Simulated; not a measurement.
# Os2Be6, PBE: a self-consistent calculation at fixed positions

Program: an electronic-structure code (development build), plane waves with its own PAW datasets. The cell is a known structure type with other elements put in, at an estimated volume. It was generated, and needn't be a real material.

## Input

Lengths are in Å, energies in eV and positions fractional. Keys for the starting density, mixing and convergence are left out.

```yaml
crystal:
  lattice:
    - [4.342749, 0.0, 0.0]
    - [0.0, 4.342749, 0.0]
    - [0.0, 0.0, 4.342749]
  atoms:
    - { symbol: Os, position: [0.0, 0.0, 0.0] }
    - { symbol: Os, position: [0.5, 0.5, 0.5] }
    - { symbol: Be, position: [0.25, 0.0, 0.5] }
    - { symbol: Be, position: [0.5, 0.75, 0.0] }
    - { symbol: Be, position: [0.75, 0.0, 0.5] }
    - { symbol: Be, position: [0.5, 0.25, 0.0] }
    - { symbol: Be, position: [0.0, 0.5, 0.75] }
    - { symbol: Be, position: [0.0, 0.5, 0.25] }
kpoints:
  mp_grid: { grid: [4, 4, 4], shift: [0.5, 0.5, 0.5] }
magnetization:
  spin_polarized: false
scf:
  occupations: { method: fermi_dirac, width: 0.0147 }
  lower_state_search: "off"
hamiltonian:
  pseudopotentials: { kind: paw }
  xc: pbe
basis:
  ecutwfc: 420
```

## Result

- Free energy: -23324.9497 eV per cell, -2915.6187 eV per atom (its zero depends on the PAW datasets)
- Energy extrapolated to zero smearing: -23324.9471 eV per cell
- Valence electrons: 44
- k-points at the start of the run: 4
- Spin: not polarised

Electrons near each atom are the smooth valence density's integral over a sphere (radii in Å: Os 1.40, Be 1.31). The spheres may overlap, only waves up to 11 Å⁻¹ are summed, and the values aren't ionic charges.

| Atom | Electrons |
|---|---|
| Os 1 | 15.13 |
| Os 2 | 15.13 |
| Be 3 | 2.29 |
| Be 4 | 2.29 |
| Be 5 | 2.29 |
| Be 6 | 2.29 |
| Be 7 | 2.29 |
| Be 8 | 2.29 |

Long-wave Fourier components of the smooth valence density, as its integral over the cell times exp(-iG·r), in electrons:

| h k l | d, Å | Re | Im |
|---|---|---|---|
| 0 1 1 | 3.071 | 17.4 | 0.00 |
| 0 1 -1 | 3.071 | 17.4 | 0.00 |
| 1 0 1 | 3.071 | 17.4 | 0.00 |
| 1 0 -1 | 3.071 | 17.4 | 0.00 |
| 1 1 0 | 3.071 | 17.4 | 0.00 |
| 1 -1 0 | 3.071 | 17.4 | 0.00 |
| 0 0 2 | 2.171 | 12.0 | 0.00 |
| 0 2 0 | 2.171 | 12.0 | 0.00 |
| 2 0 0 | 2.171 | 12.0 | 0.00 |
| 0 1 2 | 1.942 | 0.09 | 0.00 |
| 0 1 -2 | 1.942 | 0.09 | 0.00 |
| 0 2 1 | 1.942 | -0.09 | 0.00 |
| 0 2 -1 | 1.942 | -0.09 | 0.00 |
| 1 0 2 | 1.942 | -0.09 | 0.00 |

This state isn't known to be the ground state.
